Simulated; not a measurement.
# La2F2O2, PBE: a self-consistent calculation at fixed positions

Program: an electronic-structure code (development build), plane waves with its own PAW datasets. The cell is a crystal's, with a point defect. It was generated, and needn't be a real material.

## Input

Lengths are in Å, energies in eV and positions fractional. Keys for the starting density, mixing and convergence are left out.

```yaml
crystal:
  lattice:
    - [3.98046, -0.097951, 0.024262]
    - [-2.075058, 3.642799, -0.053177]
    - [-1.978156, 1.168088, 6.716682]
  atoms:
    - { symbol: La, position: [0.217387, 0.758965, 0.738775] }
    - { symbol: La, position: [0.766022, 0.241702, 0.284743] }
    - { symbol: F, position: [0.375425, 0.614143, 0.115167] }
    - { symbol: O, position: [0.646774, 0.369938, 0.886301] }
    - { symbol: O, position: [0.164087, 0.917891, 0.367738] }
    - { symbol: F, position: [0.866405, 0.112323, 0.644592] }
kpoints:
  mp_grid: { grid: [5, 5, 3], shift: [0.5, 0.0, 0.5] }
magnetization:
  spin_polarized: false
scf:
  occupations: { method: fermi_dirac }
  lower_state_search: "off"
hamiltonian:
  pseudopotentials: { kind: paw }
  xc: pbe
basis:
  ecutwfc: 420
```

## Result

- Free energy: -15263.1024 eV per cell, -2543.8504 eV per atom (its zero depends on the PAW datasets)
- Energy extrapolated to zero smearing: -15263.1024 eV per cell
- Valence electrons: 48
- k-points at the start of the run: 38
- Spin: not polarised

Electrons near each atom are the smooth valence density's integral over a sphere (radii in Å: La 1.40, F 0.96, O 0.95). The spheres may overlap, only waves up to 11 Å⁻¹ are summed, and the values aren't ionic charges.

| Atom | Electrons |
|---|---|
| La 1 | 8.24 |
| La 2 | 8.25 |
| F 3 | 6.71 |
| O 4 | 5.61 |
| O 5 | 5.70 |
| F 6 | 6.77 |

Long-wave Fourier components of the smooth valence density, as the integral over the cell of the density times exp(-iG·r), in electrons:

| h k l | d, Å | Re | Im |
|---|---|---|---|
| 0 0 1 | 6.741 | -0.95 | 0.57 |
| 0 1 0 | 3.549 | 1.54 | -1.14 |
| 1 -1 -1 | 3.486 | 0.09 | 1.19 |
| 1 -1 0 | 3.374 | -9.68 | 1.30 |
| 0 0 2 | 3.370 | -9.69 | -0.25 |
| 1 0 0 | 3.362 | 0.78 | -0.03 |
| 0 1 1 | 3.359 | -11.4 | 2.57 |
| 1 0 -1 | 3.232 | -6.75 | -3.01 |
| 0 1 -1 | 2.959 | -12.0 | 0.37 |
| 1 -1 -2 | 2.878 | -12.1 | 1.81 |
| 1 0 1 | 2.826 | -12.3 | 1.68 |
| 1 -1 1 | 2.697 | 0.98 | -0.31 |
| 0 1 2 | 2.655 | 0.58 | 1.23 |
| 1 0 -2 | 2.609 | -1.25 | -0.36 |

This state isn't known to be the ground state.
